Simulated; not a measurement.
# FeF6As2Na, r2SCAN: a self-consistent calculation at fixed positions

Program: an electronic-structure code (development build), plane waves with its own PAW datasets. The cell is a known structure type with other elements put in, at an estimated volume. It was generated, and needn't be a real material.

## Input

Lengths are in Å, energies in eV and positions fractional. Keys for the starting density, mixing and convergence are left out.

```yaml
crystal:
  lattice:
    - [0.0, 3.845279, 3.845279]
    - [3.845279, 0.0, 3.845279]
    - [3.845279, 3.845279, 0.0]
  atoms:
    - { symbol: Fe, position: [0.0, 0.0, 0.0] }
    - { symbol: F, position: [0.7716, 0.2284, 0.2284] }
    - { symbol: F, position: [0.2284, 0.7716, 0.2284] }
    - { symbol: F, position: [0.2284, 0.7716, 0.7716] }
    - { symbol: F, position: [0.7716, 0.2284, 0.7716] }
    - { symbol: F, position: [0.2284, 0.2284, 0.7716] }
    - { symbol: F, position: [0.7716, 0.7716, 0.2284] }
    - { symbol: As, position: [0.25, 0.25, 0.25] }
    - { symbol: As, position: [0.75, 0.75, 0.75] }
    - { symbol: Na, position: [0.5, 0.5, 0.5] }
kpoints:
  mp_grid: { grid: [4, 4, 4], shift: [0.0, 0.0, 0.0] }
magnetization:
  spin_polarized: false
scf:
  occupations: { method: gaussian, width: 0.0976 }
  lower_state_search: "off"
hamiltonian:
  pseudopotentials: { kind: paw }
  xc: r2scan
basis:
  ecutwfc: 500
```

## Result

- Free energy: -20557.1623 eV per cell, -2055.7162 eV per atom (its zero depends on the PAW datasets)
- Energy extrapolated to zero smearing: -20557.1577 eV per cell
- Valence electrons: 97
- k-points at the start of the run: 8
- Spin: not polarised

Electrons near each atom are the smooth valence density's integral over a sphere (radii in Å: Fe 1.40, F 0.96, As 1.40, Na 1.40). The spheres may overlap, only waves up to 11 Å⁻¹ are summed, and the values aren't ionic charges.

| Atom | Electrons |
|---|---|
| Fe 1 | 18.92 |
| F 2 | 6.78 |
| F 3 | 6.78 |
| F 4 | 6.78 |
| F 5 | 6.78 |
| F 6 | 6.78 |
| F 7 | 6.78 |
| As 8 | 13.37 |
| As 9 | 13.37 |
| Na 10 | 8.98 |

Long-wave Fourier components of the smooth valence density, as its integral over the cell times exp(-iG·r), in electrons:

| h k l | d, Å | Re | Im |
|---|---|---|---|
| 0 0 1 | 4.440 | 10.8 | 0.00 |
| 0 1 0 | 4.440 | 10.8 | 0.00 |
| 1 0 0 | 4.440 | 10.8 | 0.00 |
| 1 1 1 | 4.440 | 10.8 | 0.00 |
| 0 1 1 | 3.845 | 9.86 | 0.00 |
| 1 0 1 | 3.845 | 9.86 | 0.00 |
| 1 1 0 | 3.845 | 9.86 | 0.00 |
| 0 1 -1 | 2.719 | 26.0 | 0.00 |
| 1 0 -1 | 2.719 | 26.0 | 0.00 |
| 1 1 2 | 2.719 | 26.0 | 0.00 |
| 1 2 1 | 2.719 | 26.0 | 0.00 |
| 1 -1 0 | 2.719 | 26.0 | 0.00 |
| 2 1 1 | 2.719 | 26.0 | 0.00 |
| 0 1 2 | 2.319 | 2.56 | 0.00 |

This state isn't known to be the ground state.
